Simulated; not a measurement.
# W2Fe2O8, PBE +U: a self-consistent calculation at fixed positions

Program: an electronic-structure code (development build), plane waves with its own PAW datasets. The cell is a known structure type with other elements put in, at an estimated volume. It was generated, and needn't be a real material.

## Input

Lengths are in Å, energies in eV and positions fractional. Keys for the starting density, mixing and convergence are left out.

```yaml
crystal:
  lattice:
    - [4.60654262, 0.0, 0.0]
    - [0.0, 5.61704904, 0.0]
    - [-0.05195209, 0.0, 4.83970302]
  atoms:
    - { symbol: W, position: [0.0, 0.18258, 0.25], spin: 1.0 }
    - { symbol: W, position: [0.0, 0.81742, 0.75], spin: -1.0 }
    - { symbol: Fe, position: [0.5, 0.684, 0.25], spin: 4.0 }
    - { symbol: Fe, position: [0.5, 0.316, 0.75], spin: -4.0 }
    - { symbol: O, position: [0.2169, 0.1051, 0.9363], spin: 0.0 }
    - { symbol: O, position: [0.7831, 0.1051, 0.5637], spin: 0.0 }
    - { symbol: O, position: [0.7831, 0.8949, 0.0637], spin: 0.0 }
    - { symbol: O, position: [0.2169, 0.8949, 0.4363], spin: 0.0 }
    - { symbol: O, position: [0.2565, 0.3777, 0.3996], spin: 0.0 }
    - { symbol: O, position: [0.7435, 0.3777, 0.1004], spin: 0.0 }
    - { symbol: O, position: [0.7435, 0.6223, 0.6004], spin: 0.0 }
    - { symbol: O, position: [0.2565, 0.6223, 0.8996], spin: 0.0 }
kpoints:
  mp_grid: { grid: [4, 3, 4], shift: [0.0, 0.0, 0.5] }
magnetization:
  spin_polarized: true
scf:
  occupations: { method: gaussian, width: 0.0131 }
hamiltonian:
  pseudopotentials: { kind: paw }
  xc: pbe
  hubbard:
    projectors: all-electron-ortho-atomic
    sites:
      - { species: Fe, l: d, u_eff: 1.16 }
      - { species: W, l: d, u_eff: 3.39 }
basis:
  ecutwfc: 420
```

## Result

- Free energy: -34262.1373 eV per cell, -2855.1781 eV per atom (its zero depends on the PAW datasets)
- Energy extrapolated to zero smearing: -34262.1373 eV per cell
- Valence electrons: 108
- k-points at the start of the run: 16
- Spin: collinear
- Total spin moment of the cell: about 0.0 μB

Electrons near each atom are the smooth valence density's integral over a sphere (radii in Å: W 1.40, Fe 1.40, O 0.95). The spheres may overlap, only waves up to 11 Å⁻¹ are summed, and the values aren't ionic charges. The spin moments are the program's own, from other spheres that don't overlap.

| Atom | Electrons | Spin moment, μB |
|---|---|---|
| W 1 | 13.98 | -0.01 |
| W 2 | 13.98 | 0.01 |
| Fe 3 | 15.67 | 3.25 |
| Fe 4 | 15.67 | -3.25 |
| O 5 | 5.87 | -0.03 |
| O 6 | 5.87 | -0.03 |
| O 7 | 5.87 | 0.03 |
| O 8 | 5.87 | 0.03 |
| O 9 | 5.85 | -0.01 |
| O 10 | 5.85 | -0.01 |
| O 11 | 5.85 | 0.01 |
| O 12 | 5.85 | 0.01 |

Long-wave Fourier components of the smooth valence density, as the integral over the cell of the density times exp(-iG·r), in electrons:

| h k l | d, Å | Re | Im |
|---|---|---|---|
| 0 1 0 | 5.617 | -0.71 | 0.00 |
| 1 0 0 | 4.606 | -3.25 | 0.00 |
| 0 1 1 | 3.667 | 3.70 | 0.00 |
| 0 1 -1 | 3.667 | -3.70 | 0.00 |
| 1 1 0 | 3.562 | 20.5 | 0.00 |
| 1 -1 0 | 3.562 | 20.5 | 0.00 |
| 1 1 -1 | 2.880 | 31.5 | 0.00 |
| 1 -1 -1 | 2.880 | -31.5 | 0.00 |
| 1 1 1 | 2.857 | -31.1 | 0.00 |
| 1 -1 1 | 2.857 | 31.1 | 0.00 |
| 0 2 0 | 2.808 | -18.9 | 0.00 |
| 0 2 1 | 2.429 | -8.21 | 0.00 |
| 0 2 -1 | 2.429 | 8.21 | 0.00 |
| 0 0 2 | 2.420 | -15.3 | 0.00 |

This state isn't known to be the ground state.
